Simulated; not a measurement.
# Li2Mn2O4, r2SCAN with spin-orbit coupling: a self-consistent calculation at fixed positions

Program: an electronic-structure code (development build), plane waves with its own PAW datasets. The cell is strained, with displaced atoms. It was generated, and needn't be a real material.

## Input

Lengths are in Å, energies in eV and positions fractional. Keys for the starting density, mixing and convergence are left out.

```yaml
crystal:
  lattice:
    - [4.593956, 0.005494, -0.017233]
    - [0.006904, 5.74113, 0.052525]
    - [-0.010576, 0.025652, 2.760116]
  atoms:
    - { symbol: Li, position: [0.248448, 0.114605, 0.24752] }
    - { symbol: Li, position: [0.749255, 0.891122, 0.752202] }
    - { symbol: Mn, position: [0.244102, 0.636806, 0.232986], spin: 4.5, spin_axis: [-0.00383, 0.00929, 0.99995] }
    - { symbol: Mn, position: [0.739046, 0.37623, 0.74066], spin: -4.5, spin_axis: [-0.00383, 0.00929, 0.99995] }
    - { symbol: O, position: [0.747734, 0.142078, 0.25881] }
    - { symbol: O, position: [0.239979, 0.858222, 0.756415] }
    - { symbol: O, position: [0.748693, 0.607333, 0.236351] }
    - { symbol: O, position: [0.249632, 0.403678, 0.75051] }
kpoints:
  mp_grid: { grid: [4, 3, 6], shift: [0.0, 0.5, 0.0] }
magnetization:
  noncollinear: true
  spin_orbit: true
scf:
  occupations: { method: fermi_dirac }
hamiltonian:
  pseudopotentials: { kind: paw_fr }
  xc: r2scan
basis:
  ecutwfc: 500
```

## Result

- Free energy: -10497.0579 eV per cell, -1312.1322 eV per atom (its zero depends on the PAW datasets)
- Energy extrapolated to zero smearing: -10497.0572 eV per cell
- Valence electrons: 60
- k-points at the start of the run: 72
- Spin: spinor wavefunctions
- Total spin moment of the cell: about (0.0, 0.0, 0.0) μB

Electrons near each atom are the smooth valence density's integral over a sphere (radii in Å: Li 1.40, Mn 1.40, O 0.95). The spheres may overlap, only waves up to 11 Å⁻¹ are summed, and the values aren't ionic charges. The spin moments are the program's own, under a smooth weight round each atom that overlaps its neighbours', so an atom can show some of a neighbour's spin and they needn't add up to the total.

| Atom | Electrons | Spin moment (x, y, z), μB |
|---|---|---|
| Li 1 | 3.29 | 0.00, 0.00, 0.00 |
| Li 2 | 3.38 | 0.00, 0.00, 0.00 |
| Mn 3 | 15.37 | -0.01, 0.03, 3.42 |
| Mn 4 | 15.18 | 0.01, -0.03, -3.44 |
| O 5 | 5.76 | 0.00, 0.00, -0.39 |
| O 6 | 5.80 | 0.00, 0.01, 0.48 |
| O 7 | 5.79 | 0.00, 0.00, -0.21 |
| O 8 | 5.79 | 0.00, 0.00, 0.19 |

Long-wave Fourier components of the smooth valence density, as the integral over the cell of the density times exp(-iG·r), in electrons:

| h k l | d, Å | Re | Im |
|---|---|---|---|
| 0 1 0 | 5.740 | -16.1 | 0.97 |
| 1 0 0 | 4.594 | -0.14 | -0.01 |
| 1 1 0 | 3.591 | 16.0 | 0.71 |
| 1 -1 0 | 3.582 | -15.1 | -1.50 |
| 0 2 0 | 2.870 | -0.04 | -0.08 |
| 0 0 1 | 2.760 | 0.85 | 0.06 |
| 0 1 1 | 2.505 | 9.09 | 0.93 |
| 0 1 -1 | 2.470 | -10.0 | 2.28 |
| 1 2 0 | 2.437 | -6.29 | 0.42 |
| 1 -2 0 | 2.431 | 6.08 | 1.69 |
| 1 0 -1 | 2.374 | 5.81 | -0.90 |
| 1 0 1 | 2.358 | -5.66 | -2.12 |
| 2 0 0 | 2.297 | -34.6 | -2.47 |
| 1 -1 -1 | 2.205 | -8.00 | -0.47 |

This state isn't known to be the ground state.
